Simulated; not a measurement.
# Rb2F6RhNa, r2SCAN: a self-consistent calculation at fixed positions

Program: an electronic-structure code (development build), plane waves with its own PAW datasets. The cell is a known structure type with other elements put in, at an estimated volume. It was generated, and needn't be a real material.

## Input

Lengths are in Å, energies in eV and positions fractional. Keys for the starting density, mixing and convergence are left out.

```yaml
crystal:
  lattice:
    - [0.0, 4.347509, 4.347509]
    - [4.347509, 0.0, 4.347509]
    - [4.347509, 4.347509, 0.0]
  atoms:
    - { symbol: Rb, position: [0.25, 0.25, 0.25] }
    - { symbol: Rb, position: [0.75, 0.75, 0.75] }
    - { symbol: F, position: [0.762, 0.238, 0.238] }
    - { symbol: F, position: [0.238, 0.762, 0.238] }
    - { symbol: F, position: [0.238, 0.762, 0.762] }
    - { symbol: F, position: [0.762, 0.238, 0.762] }
    - { symbol: F, position: [0.238, 0.238, 0.762] }
    - { symbol: F, position: [0.762, 0.762, 0.238] }
    - { symbol: Rh, position: [0.0, 0.0, 0.0] }
    - { symbol: Na, position: [0.5, 0.5, 0.5] }
kpoints:
  mp_grid: { grid: [4, 4, 4], shift: [0.0, 0.0, 0.0] }
magnetization:
  spin_polarized: false
scf:
  occupations: { method: fermi_dirac }
  lower_state_search: "off"
hamiltonian:
  pseudopotentials: { kind: paw }
  xc: r2scan
basis:
  ecutwfc: 500
```

## Result

- Free energy: -19327.2385 eV per cell, -1932.7238 eV per atom (its zero depends on the PAW datasets)
- Energy extrapolated to zero smearing: -19327.2384 eV per cell
- Valence electrons: 86
- k-points at the start of the run: 8
- Spin: not polarised

Electrons near each atom are the smooth valence density's integral over a sphere (radii in Å: Rb 1.40, F 0.96, Rh 1.40, Na 1.40). The spheres may overlap, only waves up to 11 Å⁻¹ are summed, and the values aren't ionic charges.

| Atom | Electrons |
|---|---|
| Rb 1 | 7.46 |
| Rb 2 | 7.46 |
| F 3 | 6.70 |
| F 4 | 6.70 |
| F 5 | 6.70 |
| F 6 | 6.70 |
| F 7 | 6.70 |
| F 8 | 6.70 |
| Rh 9 | 16.10 |
| Na 10 | 8.41 |

Long-wave Fourier components of the smooth valence density, as its integral over the cell times exp(-iG·r), in electrons:

| h k l | d, Å | Re | Im |
|---|---|---|---|
| 0 0 1 | 5.020 | 9.06 | 0.00 |
| 0 1 0 | 5.020 | 9.06 | 0.00 |
| 1 0 0 | 5.020 | 9.06 | 0.00 |
| 1 1 1 | 5.020 | 9.06 | 0.00 |
| 0 1 1 | 4.348 | 21.5 | 0.00 |
| 1 0 1 | 4.348 | 21.5 | 0.00 |
| 1 1 0 | 4.348 | 21.5 | 0.00 |
| 0 1 -1 | 3.074 | 15.1 | 0.00 |
| 1 0 -1 | 3.074 | 15.1 | 0.00 |
| 1 1 2 | 3.074 | 15.1 | 0.00 |
| 1 2 1 | 3.074 | 15.1 | 0.00 |
| 1 -1 0 | 3.074 | 15.1 | 0.00 |
| 2 1 1 | 3.074 | 15.1 | 0.00 |
| 0 1 2 | 2.622 | 2.29 | 0.00 |

This state isn't known to be the ground state.
